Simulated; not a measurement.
# Al16P15Si, r2SCAN: a self-consistent calculation at fixed positions

Program: an electronic-structure code (development build), plane waves with its own PAW datasets. The cell is a crystal's, with a point defect. It was generated, and needn't be a real material.

## Input

Lengths are in Å, energies in eV and positions fractional. Keys for the starting density, mixing and convergence are left out.

```yaml
crystal:
  lattice:
    - [-5.52231295, 5.52231295, 5.52231295]
    - [5.52231295, -5.52231295, 5.52231295]
    - [5.52231295, 5.52231295, -5.52231295]
  atoms:
    - { symbol: Al, position: [0.0, 0.0, 0.000738347] }
    - { symbol: Al, position: [0.0, 0.250738347, 0.75] }
    - { symbol: Al, position: [0.0, 0.5, 0.5] }
    - { symbol: Al, position: [0.0, 0.75, 0.25] }
    - { symbol: Al, position: [0.250738347, 0.0, 0.75] }
    - { symbol: Al, position: [0.25, 0.25, 0.5] }
    - { symbol: Al, position: [0.25, 0.5, 0.25] }
    - { symbol: Al, position: [0.25, 0.75, 0.0] }
    - { symbol: Al, position: [0.5, 0.0, 0.5] }
    - { symbol: Al, position: [0.5, 0.25, 0.25] }
    - { symbol: Al, position: [0.5, 0.5, 0.0] }
    - { symbol: Al, position: [0.5, 0.75, 0.75] }
    - { symbol: Al, position: [0.75, 0.0, 0.25] }
    - { symbol: Al, position: [0.75, 0.25, 0.0] }
    - { symbol: Al, position: [0.75, 0.5, 0.75] }
    - { symbol: Al, position: [0.749261653, 0.749261653, 0.499261653] }
    - { symbol: P, position: [0.25, 0.25, 0.25] }
    - { symbol: P, position: [0.25, 0.5, 0.0] }
    - { symbol: P, position: [0.25, 0.75, 0.75] }
    - { symbol: P, position: [0.25, 0.0, 0.5] }
    - { symbol: P, position: [0.5, 0.25, 0.0] }
    - { symbol: P, position: [0.5, 0.5, 0.75] }
    - { symbol: P, position: [0.5, 0.75, 0.5] }
    - { symbol: P, position: [0.5, 0.0, 0.25] }
    - { symbol: P, position: [0.75, 0.25, 0.75] }
    - { symbol: P, position: [0.75, 0.5, 0.5] }
    - { symbol: P, position: [0.75, 0.75, 0.25] }
    - { symbol: P, position: [0.75, 0.0, 0.0] }
    - { symbol: P, position: [0.0, 0.25, 0.5] }
    - { symbol: P, position: [0.0, 0.5, 0.25] }
    - { symbol: P, position: [0.0, 0.75, 0.0] }
    - { symbol: Si, position: [0.0, 0.0, 0.75], spin: 1.0 }
kpoints:
  mp_grid: { grid: [3, 3, 3], shift: [0.5, 0.5, 0.5] }
magnetization:
  spin_polarized: true
scf:
  occupations: { method: fermi_dirac }
hamiltonian:
  pseudopotentials: { kind: paw }
  xc: r2scan
basis:
  ecutwfc: 500
```

## Result

- Free energy: -20693.8738 eV per cell, -646.6836 eV per atom (its zero depends on the PAW datasets)
- Energy extrapolated to zero smearing: -20693.7714 eV per cell
- Valence electrons: 127
- k-points at the start of the run: 4
- Spin: collinear, with every site's spin moment under 0.01 μB

Electrons near each atom are the smooth valence density's integral over a sphere (radii in Å: Al 1.40, P 1.39, Si 1.40). The spheres may overlap, only waves up to 11 Å⁻¹ are summed, and the values aren't ionic charges.

| Atom | Electrons |
|---|---|
| Al 1 | 2.27 |
| Al 2 | 2.27 |
| Al 3 | 2.23 |
| Al 4 | 2.23 |
| Al 5 | 2.27 |
| Al 6 | 2.23 |
| Al 7 | 2.23 |
| Al 8 | 2.23 |
| Al 9 | 2.23 |
| Al 10 | 2.23 |
| Al 11 | 2.23 |
| Al 12 | 2.23 |
| Al 13 | 2.23 |
| Al 14 | 2.23 |
| Al 15 | 2.23 |
| Al 16 | 2.27 |
| P 17 | 4.74 |
| P 18 | 4.74 |
| P 19 | 4.74 |
| P 20 | 4.74 |
| P 21 | 4.74 |
| P 22 | 4.75 |
| P 23 | 4.74 |
| P 24 | 4.75 |
| P 25 | 4.74 |
| P 26 | 4.74 |
| P 27 | 4.74 |
| P 28 | 4.74 |
| P 29 | 4.74 |
| P 30 | 4.75 |
| P 31 | 4.74 |
| Si 32 | 3.55 |

Long-wave Fourier components of the smooth valence density, as its integral over the cell times exp(-iG·r), in electrons:

| h k l | d, Å | Re | Im |
|---|---|---|---|
| 0 0 1 | 7.810 | 0.00 | -0.93 |
| 0 1 0 | 7.810 | -0.93 | 0.00 |
| 0 1 -1 | 7.810 | 0.00 | 0.93 |
| 1 0 0 | 7.810 | -0.93 | 0.00 |
| 1 0 -1 | 7.810 | 0.00 | 0.93 |
| 1 -1 0 | 7.810 | -0.93 | 0.00 |
| 1 1 -1 | 5.522 | 0.00 | 0.90 |
| 1 -1 1 | 5.522 | 0.00 | -0.90 |
| 1 -1 -1 | 5.522 | 0.00 | 0.90 |
| 0 1 1 | 4.509 | 0.03 | -0.86 |
| 0 1 -2 | 4.509 | 0.86 | 0.03 |
| 0 2 -1 | 4.509 | 0.03 | 0.86 |
| 1 0 1 | 4.509 | 0.03 | -0.86 |
| 1 0 -2 | 4.509 | 0.86 | 0.03 |

This state isn't known to be the ground state.
